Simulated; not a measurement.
# C2H4Cl2F2, r2SCAN: a self-consistent calculation at fixed positions

Program: an electronic-structure code (development build), plane waves with its own PAW datasets. The cell is strained, with displaced atoms. It was generated, and needn't be a real material.

## Input

Lengths are in Å, energies in eV and positions fractional. Keys for the starting density, mixing and convergence are left out.

```yaml
crystal:
  lattice:
    - [6.609167, -0.005112, -0.053066]
    - [-0.003133, 4.011858, 0.005623]
    - [-1.569197, 0.00765, 4.648762]
  atoms:
    - { symbol: C, position: [0.183222, 0.850256, 0.33602] }
    - { symbol: C, position: [0.808389, 0.364014, 0.654748] }
    - { symbol: H, position: [0.172991, 0.609379, 0.29576] }
    - { symbol: H, position: [0.854203, 0.107908, 0.706252] }
    - { symbol: H, position: [0.250807, 0.893461, 0.567019] }
    - { symbol: H, position: [0.740078, 0.381801, 0.42935] }
    - { symbol: Cl, position: [0.355069, 0.983406, 0.150761] }
    - { symbol: Cl, position: [0.620987, 0.503164, 0.848342] }
    - { symbol: F, position: [0.009934, 0.062201, 0.251596] }
    - { symbol: F, position: [0.995091, 0.537935, 0.733634] }
kpoints:
  mp_grid: { grid: [3, 5, 4], shift: [0.0, 0.0, 0.0] }
magnetization:
  spin_polarized: false
scf:
  occupations: { method: fermi_dirac }
  lower_state_search: "off"
hamiltonian:
  pseudopotentials: { kind: paw }
  xc: r2scan
basis:
  ecutwfc: 500
```

## Result

- Free energy: -4353.8321 eV per cell, -435.3832 eV per atom (its zero depends on the PAW datasets)
- Energy extrapolated to zero smearing: -4353.8321 eV per cell
- Valence electrons: 40
- k-points at the start of the run: 31
- Spin: not polarised

Electrons near each atom are the smooth valence density's integral over a sphere (radii in Å: C 1.06, H 0.66, Cl 1.28, F 0.96). The spheres may overlap, only waves up to 11 Å⁻¹ are summed, and the values aren't ionic charges.

| Atom | Electrons |
|---|---|
| C 1 | 4.87 |
| C 2 | 4.73 |
| H 3 | 1.03 |
| H 4 | 0.90 |
| H 5 | 0.89 |
| H 6 | 0.94 |
| Cl 7 | 6.40 |
| Cl 8 | 6.25 |
| F 9 | 6.85 |
| F 10 | 6.86 |

Long-wave Fourier components of the smooth valence density, as its integral over the cell times exp(-iG·r), in electrons:

| h k l | d, Å | Re | Im |
|---|---|---|---|
| 1 0 0 | 6.245 | 8.69 | -0.82 |
| 0 0 1 | 4.636 | 0.15 | -0.14 |
| 1 0 -1 | 4.492 | 5.91 | 0.09 |
| 0 1 0 | 4.012 | -0.43 | -0.18 |
| 1 -1 0 | 3.376 | -5.06 | -8.23 |
| 1 1 0 | 3.374 | 5.65 | -10.3 |
| 1 0 1 | 3.248 | -14.0 | -0.73 |
| 2 0 0 | 3.123 | 5.04 | -0.64 |
| 2 0 -1 | 3.103 | 0.91 | -1.01 |
| 0 1 1 | 3.038 | 0.92 | -16.7 |
| 0 1 -1 | 3.030 | 0.32 | 17.0 |
| 1 -1 -1 | 2.997 | 1.68 | 5.80 |
| 1 1 -1 | 2.988 | 0.31 | 5.88 |
| 1 1 1 | 2.526 | -3.72 | -7.55 |

This state isn't known to be the ground state.
